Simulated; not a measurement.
# Rh2Si2O8Br4, PBE: a self-consistent calculation at fixed positions

Program: an electronic-structure code (development build), plane waves with its own PAW datasets. The cell is a known structure type with other elements put in, then strained and with its atoms displaced. It was generated, and needn't be a real material.

## Input

Lengths are in Å, energies in eV and positions fractional. Keys for the starting density, mixing and convergence are left out.

```yaml
crystal:
  lattice:
    - [7.667626, 0.027965, -0.069986]
    - [0.022044, 6.034955, -0.06377]
    - [-0.008839, -0.062711, 5.820827]
  atoms:
    - { symbol: Rh, position: [0.004682, 0.210342, 0.978263] }
    - { symbol: Rh, position: [0.4828, 0.800786, 0.486813] }
    - { symbol: Si, position: [0.231663, 0.69091, 0.995823] }
    - { symbol: Si, position: [0.733149, 0.322497, 0.538757] }
    - { symbol: O, position: [0.717679, 0.576971, 0.48326] }
    - { symbol: O, position: [0.205043, 0.397319, 0.918213] }
    - { symbol: Br, position: [0.492421, 0.18778, 0.988715] }
    - { symbol: Br, position: [0.972177, 0.810012, 0.515996] }
    - { symbol: O, position: [0.284752, 0.709674, 0.312671] }
    - { symbol: O, position: [0.788338, 0.285881, 0.776446] }
    - { symbol: Br, position: [0.772549, 0.701694, 0.997457] }
    - { symbol: Br, position: [0.264135, 0.330742, 0.504126] }
    - { symbol: O, position: [0.957947, 0.203392, 0.362597] }
    - { symbol: O, position: [0.463585, 0.795731, 0.843949] }
    - { symbol: O, position: [0.583653, 0.168464, 0.447499] }
    - { symbol: O, position: [0.075904, 0.887267, 0.950291] }
kpoints:
  mp_grid: { grid: [3, 3, 3], shift: [0.0, 0.0, 0.5] }
magnetization:
  spin_polarized: false
scf:
  occupations: { method: fermi_dirac }
  lower_state_search: "off"
hamiltonian:
  pseudopotentials: { kind: paw }
  xc: pbe
basis:
  ecutwfc: 420
```

## Result

- Free energy: -29732.4628 eV per cell, -1858.2789 eV per atom (its zero depends on the PAW datasets)
- Energy extrapolated to zero smearing: -29732.1376 eV per cell
- Valence electrons: 118
- k-points at the start of the run: 14
- Spin: not polarised

Electrons near each atom are the smooth valence density's integral over a sphere (radii in Å: Rh 1.40, Si 1.40, O 0.95, Br 1.40). The spheres may overlap, only waves up to 11 Å⁻¹ are summed, and the values aren't ionic charges.

| Atom | Electrons |
|---|---|
| Rh 1 | 16.01 |
| Rh 2 | 15.94 |
| Si 3 | 4.31 |
| Si 4 | 7.52 |
| O 5 | 5.72 |
| O 6 | 5.59 |
| Br 7 | 5.79 |
| Br 8 | 5.77 |
| O 9 | 5.59 |
| O 10 | 5.87 |
| Br 11 | 5.81 |
| Br 12 | 5.79 |
| O 13 | 5.36 |
| O 14 | 5.41 |
| O 15 | 5.72 |
| O 16 | 5.66 |

Long-wave Fourier components of the smooth valence density, as its integral over the cell times exp(-iG·r), in electrons:

| h k l | d, Å | Re | Im |
|---|---|---|---|
| 1 0 0 | 7.667 | 0.95 | -0.69 |
| 0 1 0 | 6.034 | 4.06 | -1.91 |
| 0 0 1 | 5.819 | -2.52 | 5.42 |
| 1 1 0 | 4.758 | 6.31 | -22.8 |
| 1 -1 0 | 4.725 | -5.97 | 21.6 |
| 1 0 -1 | 4.659 | 28.5 | -8.74 |
| 1 0 1 | 4.612 | 20.9 | -6.76 |
| 0 1 -1 | 4.234 | -1.45 | -15.1 |
| 0 1 1 | 4.145 | 6.63 | -16.8 |
| 2 0 0 | 3.834 | 17.5 | 0.83 |
| 1 1 -1 | 3.727 | -1.26 | 3.25 |
| 1 -1 1 | 3.687 | 8.71 | 2.47 |
| 1 -1 -1 | 3.650 | 8.34 | 2.01 |
| 1 1 1 | 3.642 | 4.14 | -0.41 |

This state isn't known to be the ground state.
